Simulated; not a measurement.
# Ba4Ge2Ga2N2, PBE: a self-consistent calculation at fixed positions

Program: an electronic-structure code (development build), plane waves with its own PAW datasets. The cell is strained, with displaced atoms. It was generated, and needn't be a real material.

## Input

Lengths are in Å, energies in eV and positions fractional. Keys for the starting density, mixing and convergence are left out.

```yaml
crystal:
  lattice:
    - [7.242306, -0.074217, -0.01176]
    - [-0.043103, 4.117827, -0.005623]
    - [-3.023867, 0.01907, 8.902206]
  atoms:
    - { symbol: Ba, position: [0.818154, 0.274908, 0.040517] }
    - { symbol: Ba, position: [0.226019, 0.772924, 0.960984] }
    - { symbol: Ba, position: [0.791617, 0.211543, 0.606663] }
    - { symbol: Ba, position: [0.195797, 0.749226, 0.39002] }
    - { symbol: Ge, position: [0.33661, 0.280618, 0.699116] }
    - { symbol: Ge, position: [0.646426, 0.741723, 0.319642] }
    - { symbol: Ga, position: [0.452894, 0.250177, 0.24347] }
    - { symbol: Ga, position: [0.503878, 0.733151, 0.731016] }
    - { symbol: "N", position: [0.209594, 0.265698, 0.192503] }
    - { symbol: "N", position: [0.833048, 0.771076, 0.85074] }
kpoints:
  mp_grid: { grid: [3, 5, 2], shift: [0.5, 0.5, 0.5] }
magnetization:
  spin_polarized: false
scf:
  occupations: { method: fermi_dirac }
  lower_state_search: "off"
hamiltonian:
  pseudopotentials: { kind: paw }
  xc: pbe
basis:
  ecutwfc: 420
```

## Result

- Free energy: -40726.4748 eV per cell, -4072.6475 eV per atom (its zero depends on the PAW datasets)
- Energy extrapolated to zero smearing: -40726.4585 eV per cell
- Valence electrons: 104
- k-points at the start of the run: 15
- Spin: not polarised

Electrons near each atom are the smooth valence density's integral over a sphere (radii in Å: Ba 1.40, Ge 1.40, Ga 1.40, N 1.02). The spheres may overlap, only waves up to 11 Å⁻¹ are summed, and the values aren't ionic charges.

| Atom | Electrons |
|---|---|
| Ba 1 | 7.41 |
| Ba 2 | 7.39 |
| Ba 3 | 7.39 |
| Ba 4 | 7.40 |
| Ge 5 | 13.14 |
| Ge 6 | 12.99 |
| Ga 7 | 12.97 |
| Ga 8 | 12.26 |
| N 9 | 4.93 |
| N 10 | 4.60 |

Long-wave Fourier components of the smooth valence density, as its integral over the cell times exp(-iG·r), in electrons:

| h k l | d, Å | Re | Im |
|---|---|---|---|
| 0 0 1 | 8.897 | -2.90 | -0.35 |
| 1 0 0 | 6.853 | -25.3 | -4.78 |
| 1 0 -1 | 6.547 | 6.21 | -1.25 |
| 1 0 1 | 4.739 | 11.3 | -0.52 |
| 0 0 2 | 4.449 | -30.0 | -0.16 |
| 1 0 -2 | 4.444 | 35.9 | 4.21 |
| 0 1 0 | 4.117 | -2.56 | 0.33 |
| 0 1 -1 | 3.740 | 3.65 | -1.31 |
| 0 1 1 | 3.733 | -3.11 | -2.59 |
| 2 0 -1 | 3.613 | 17.5 | 4.89 |
| 1 -1 0 | 3.562 | 13.5 | 3.18 |
| 1 -1 -1 | 3.513 | 3.85 | -3.69 |
| 1 1 0 | 3.498 | -8.27 | 0.67 |
| 1 1 -1 | 3.458 | -0.25 | -4.81 |

This state isn't known to be the ground state.
